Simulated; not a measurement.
# Si2Gd, r2SCAN: a self-consistent calculation at fixed positions

Program: an electronic-structure code (development build), plane waves with its own PAW datasets. The cell is a known structure type with other elements put in, then strained and with its atoms displaced. It was generated, and needn't be a real material.

## Input

Lengths are in Å, energies in eV and positions fractional. Keys for the starting density, mixing and convergence are left out.

```yaml
crystal:
  lattice:
    - [1.915665, 3.329015, -0.055084]
    - [-1.983351, 3.368093, -0.034794]
    - [-0.025482, -0.065171, 4.758101]
  atoms:
    - { symbol: Si, position: [0.325717, 0.328189, 0.508893] }
    - { symbol: Si, position: [0.66082, 0.647807, 0.487425] }
    - { symbol: Gd, position: [0.993004, 0.012637, 0.997008] }
kpoints:
  mp_grid: { grid: [5, 5, 4], shift: [0.5, 0.5, 0.5] }
magnetization:
  spin_polarized: false
scf:
  occupations: { method: fermi_dirac }
  lower_state_search: standard
hamiltonian:
  pseudopotentials: { kind: paw }
  xc: r2scan
basis:
  ecutwfc: 500
```

## Result

- Free energy: -10617.8770 eV per cell, -3539.2923 eV per atom (its zero depends on the PAW datasets)
- Energy extrapolated to zero smearing: -10617.8418 eV per cell
- Valence electrons: 26
- k-points at the start of the run: 50
- Spin: not polarised

Electrons near each atom are the smooth valence density's integral over a sphere (radii in Å: Si 1.40, Gd 1.40). The spheres may overlap, only waves up to 11 Å⁻¹ are summed, and the values aren't ionic charges.

| Atom | Electrons |
|---|---|
| Si 1 | 3.76 |
| Si 2 | 3.76 |
| Gd 3 | 15.84 |

Long-wave Fourier components of the smooth valence density, as its integral over the cell times exp(-iG·r), in electrons:

| h k l | d, Å | Re | Im |
|---|---|---|---|
| 0 0 1 | 4.757 | 9.22 | 0.21 |
| 0 1 0 | 3.399 | 9.93 | -1.06 |
| 1 1 0 | 3.347 | 10.1 | -0.58 |
| 1 0 0 | 3.339 | 9.99 | 0.44 |
| 1 1 -1 | 2.773 | 10.7 | -0.43 |
| 0 1 -1 | 2.771 | 10.6 | -0.91 |
| 1 0 -1 | 2.763 | 10.5 | 0.27 |
| 0 1 1 | 2.760 | 10.8 | -0.50 |
| 1 0 1 | 2.704 | 10.4 | 0.65 |
| 1 1 1 | 2.703 | 10.2 | -0.08 |
| 0 0 2 | 2.378 | 9.07 | 0.33 |
| 1 1 -2 | 1.964 | 6.52 | -0.47 |
| 1 0 -2 | 1.959 | 6.48 | 0.04 |
| 1 2 0 | 1.954 | 6.30 | -0.75 |

This state isn't known to be the ground state.
